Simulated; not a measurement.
# I8Pd4, r2SCAN: a self-consistent calculation at fixed positions

Program: an electronic-structure code (development build), plane waves with its own PAW datasets. The cell is a slab in vacuum. It was generated, and needn't be a real material.

## Input

Lengths are in Å, energies in eV and positions fractional. Keys for the starting density, mixing and convergence are left out.

```yaml
crystal:
  lattice:
    - [6.669794, 0.0, 0.0]
    - [-1.323104, -11.309438, 0.0]
    - [0.0, 0.0, 12.256563]
  atoms:
    - { symbol: I, position: [0.063882, 0.917073, 0.213058] }
    - { symbol: I, position: [0.110286, 0.202342, 0.417137] }
    - { symbol: I, position: [0.107107, 0.601216, 0.347538] }
    - { symbol: I, position: [0.040156, 0.308436, 0.100294] }
    - { symbol: I, position: [0.67684, 0.086974, 0.290595] }
    - { symbol: I, position: [0.479777, 0.755628, 0.113953] }
    - { symbol: I, position: [0.530839, 0.466721, 0.250553] }
    - { symbol: I, position: [0.712664, 0.805506, 0.392252] }
    - { symbol: Pd, position: [0.306373, 0.522279, 0.073765] }
    - { symbol: Pd, position: [0.801417, 0.077416, 0.111184] }
    - { symbol: Pd, position: [0.804427, 0.371149, 0.011393] }
    - { symbol: Pd, position: [0.297087, 0.89335, 0.009015] }
kpoints:
  mp_grid: { grid: [3, 2, 1], shift: [0.5, 0.5, 0.0] }
magnetization:
  spin_polarized: false
scf:
  occupations: { method: fermi_dirac }
  lower_state_search: "off"
hamiltonian:
  pseudopotentials: { kind: paw }
  xc: r2scan
basis:
  ecutwfc: 500
```

## Result

- Free energy: -88157.6716 eV per cell, -7346.4726 eV per atom (its zero depends on the PAW datasets)
- Energy extrapolated to zero smearing: -88157.3935 eV per cell
- Valence electrons: 208
- k-points at the start of the run: 3
- Spin: not polarised

Electrons near each atom are the smooth valence density's integral over a sphere (radii in Å: I 1.40, Pd 1.40). The spheres may overlap, only waves up to 11 Å⁻¹ are summed, and the values aren't ionic charges.

| Atom | Electrons |
|---|---|
| I 1 | 14.92 |
| I 2 | 14.95 |
| I 3 | 14.91 |
| I 4 | 15.46 |
| I 5 | 15.06 |
| I 6 | 15.08 |
| I 7 | 14.94 |
| I 8 | 14.93 |
| Pd 9 | 16.99 |
| Pd 10 | 17.19 |
| Pd 11 | 17.52 |
| Pd 12 | 17.08 |

Long-wave Fourier components of the smooth valence density, as the integral over the cell of the density times exp(-iG·r), in electrons:

| h k l | d, Å | Re | Im |
|---|---|---|---|
| 0 0 1 | 12.257 | 52.3 | -122 |
| 0 1 0 | 11.309 | 3.77 | -0.71 |
| 0 1 1 | 8.312 | -3.99 | -10.8 |
| 0 1 -1 | 8.312 | -10.5 | -0.39 |
| 1 0 0 | 6.625 | 12.4 | 0.27 |
| 0 0 2 | 6.128 | 15.7 | -20.0 |
| 1 -1 0 | 6.030 | -11.2 | 51.9 |
| 1 0 1 | 5.828 | -2.42 | -13.6 |
| 1 0 -1 | 5.828 | -15.3 | -3.55 |
| 0 2 0 | 5.655 | 9.72 | 17.2 |
| 1 1 0 | 5.447 | 30.4 | -11.5 |
| 1 -1 1 | 5.411 | -2.55 | 7.38 |
| 1 -1 -1 | 5.411 | -68.4 | 21.6 |
| 0 1 2 | 5.388 | -14.4 | -6.18 |

This state isn't known to be the ground state.
